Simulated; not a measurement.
# K2As2Sn2, PBEsol: a self-consistent calculation at fixed positions

Program: an electronic-structure code (development build), plane waves with its own PAW datasets. The cell is strained, with displaced atoms. It was generated, and needn't be a real material.

## Input

Lengths are in Å, energies in eV and positions fractional. Keys for the starting density, mixing and convergence are left out.

```yaml
crystal:
  lattice:
    - [4.122023, -0.080025, -0.05517]
    - [-2.130316, 3.65908, 0.054787]
    - [-0.172709, 0.09833, 13.487767]
  atoms:
    - { symbol: K, position: [0.386208, 0.593792, 0.99292] }
    - { symbol: K, position: [0.643418, 0.326215, 0.494782] }
    - { symbol: As, position: [0.319081, 0.653634, 0.689324] }
    - { symbol: As, position: [0.672882, 0.284519, 0.17093] }
    - { symbol: Sn, position: [0.997314, 0.991128, 0.294912] }
    - { symbol: Sn, position: [0.9623, 0.934013, 0.791284] }
kpoints:
  mp_grid: { grid: [5, 5, 2], shift: [0.0, 0.0, 0.5] }
magnetization:
  spin_polarized: false
scf:
  occupations: { method: fermi_dirac }
hamiltonian:
  pseudopotentials: { kind: paw }
  xc: pbesol
basis:
  ecutwfc: 420
```

## Result

- Free energy: -24559.1376 eV per cell, -4093.1896 eV per atom (its zero depends on the PAW datasets)
- Energy extrapolated to zero smearing: -24559.1248 eV per cell
- Valence electrons: 76
- k-points at the start of the run: 25
- Spin: not polarised

Electrons near each atom are the smooth valence density's integral over a sphere (radii in Å: K 1.40, As 1.40, Sn 1.40). The spheres may overlap, only waves up to 11 Å⁻¹ are summed, and the values aren't ionic charges.

| Atom | Electrons |
|---|---|
| K 1 | 7.84 |
| K 2 | 7.83 |
| As 3 | 13.98 |
| As 4 | 13.85 |
| Sn 5 | 12.11 |
| Sn 6 | 12.21 |

Long-wave Fourier components of the smooth valence density, as the integral over the cell of the density times exp(-iG·r), in electrons:

| h k l | d, Å | Re | Im |
|---|---|---|---|
| 0 0 1 | 13.483 | 1.25 | 0.90 |
| 0 0 2 | 6.742 | -23.3 | -7.17 |
| 0 0 3 | 4.494 | -0.61 | -4.37 |
| 1 -1 0 | 3.640 | 3.57 | 0.72 |
| 0 1 0 | 3.617 | 1.67 | 0.70 |
| 1 -1 -1 | 3.541 | 16.2 | 1.14 |
| 1 0 0 | 3.522 | 0.54 | 2.74 |
| 0 1 1 | 3.506 | -22.6 | -4.03 |
| 1 -1 1 | 3.488 | -12.7 | 5.71 |
| 0 1 -1 | 3.481 | 20.0 | 5.04 |
| 1 0 -1 | 3.420 | -17.8 | 0.76 |
| 1 0 1 | 3.395 | 14.4 | 0.69 |
| 0 0 4 | 3.371 | 15.1 | 6.63 |
| 1 -1 -2 | 3.243 | -8.62 | -20.4 |

This state isn't known to be the ground state.
